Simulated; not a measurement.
# ClLuO4Tl2, PBE: a self-consistent calculation at fixed positions

Program: an electronic-structure code (development build), plane waves with its own PAW datasets. The cell is a known structure type with other elements put in, then strained and with its atoms displaced. It was generated, and needn't be a real material.

## Input

Lengths are in Å, energies in eV and positions fractional. Keys for the starting density, mixing and convergence are left out.

```yaml
crystal:
  lattice:
    - [3.87916, -0.012331, 0.02345]
    - [-0.012331, 3.79654, 0.023024]
    - [0.054318, 0.053332, 9.114232]
  atoms:
    - { symbol: Cl, position: [0.001867, 0.003687, 0.495756] }
    - { symbol: Lu, position: [0.994318, 0.003087, 0.003591] }
    - { symbol: O, position: [0.500652, 0.994401, 0.855524] }
    - { symbol: O, position: [0.999332, 0.508133, 0.845995] }
    - { symbol: O, position: [0.498228, 0.014835, 0.147782] }
    - { symbol: O, position: [0.993166, 0.507175, 0.151226] }
    - { symbol: Tl, position: [0.496829, 0.504014, 0.716941] }
    - { symbol: Tl, position: [0.498144, 0.498966, 0.2826] }
kpoints:
  mp_grid: { grid: [5, 5, 2], shift: [0.5, 0.0, 0.5] }
magnetization:
  spin_polarized: false
scf:
  occupations: { method: fermi_dirac }
  lower_state_search: "off"
hamiltonian:
  pseudopotentials: { kind: paw }
  xc: pbe
total_charge: -1
basis:
  ecutwfc: 420
```

## Result

- Free energy: -40961.8435 eV per cell, -5120.2304 eV per atom (its zero depends on the PAW datasets)
- Energy extrapolated to zero smearing: -40961.8016 eV per cell
- Valence electrons: 83
- k-points at the start of the run: 25
- Spin: not polarised

Electrons near each atom are the smooth valence density's integral over a sphere (radii in Å: Cl 1.28, Lu 1.40, O 0.95, Tl 1.40). The spheres may overlap, only waves up to 11 Å⁻¹ are summed, and the values aren't ionic charges.

| Atom | Electrons |
|---|---|
| Cl 1 | 6.19 |
| Lu 2 | 22.99 |
| O 3 | 5.64 |
| O 4 | 5.63 |
| O 5 | 5.66 |
| O 6 | 5.66 |
| Tl 7 | 11.29 |
| Tl 8 | 11.30 |

Long-wave Fourier components of the smooth valence density, as its integral over the cell times exp(-iG·r), in electrons:

| h k l | d, Å | Re | Im |
|---|---|---|---|
| 0 0 1 | 9.113 | 26.1 | -0.73 |
| 0 0 2 | 4.557 | 1.89 | -0.70 |
| 1 0 0 | 3.879 | 7.01 | 0.57 |
| 0 1 0 | 3.796 | 7.02 | -0.13 |
| 1 0 1 | 3.585 | 17.7 | 0.47 |
| 1 0 -1 | 3.554 | 17.3 | 1.31 |
| 0 1 1 | 3.519 | 17.3 | -0.81 |
| 0 1 -1 | 3.490 | 18.8 | 0.42 |
| 0 0 3 | 3.038 | 4.57 | -1.40 |
| 1 0 2 | 2.971 | 32.5 | 0.05 |
| 1 0 -2 | 2.936 | 31.9 | 1.36 |
| 0 1 2 | 2.934 | 32.9 | -1.02 |
| 0 1 -2 | 2.900 | 33.6 | -0.17 |
| 1 -1 0 | 2.722 | 14.7 | 0.36 |

This state isn't known to be the ground state.
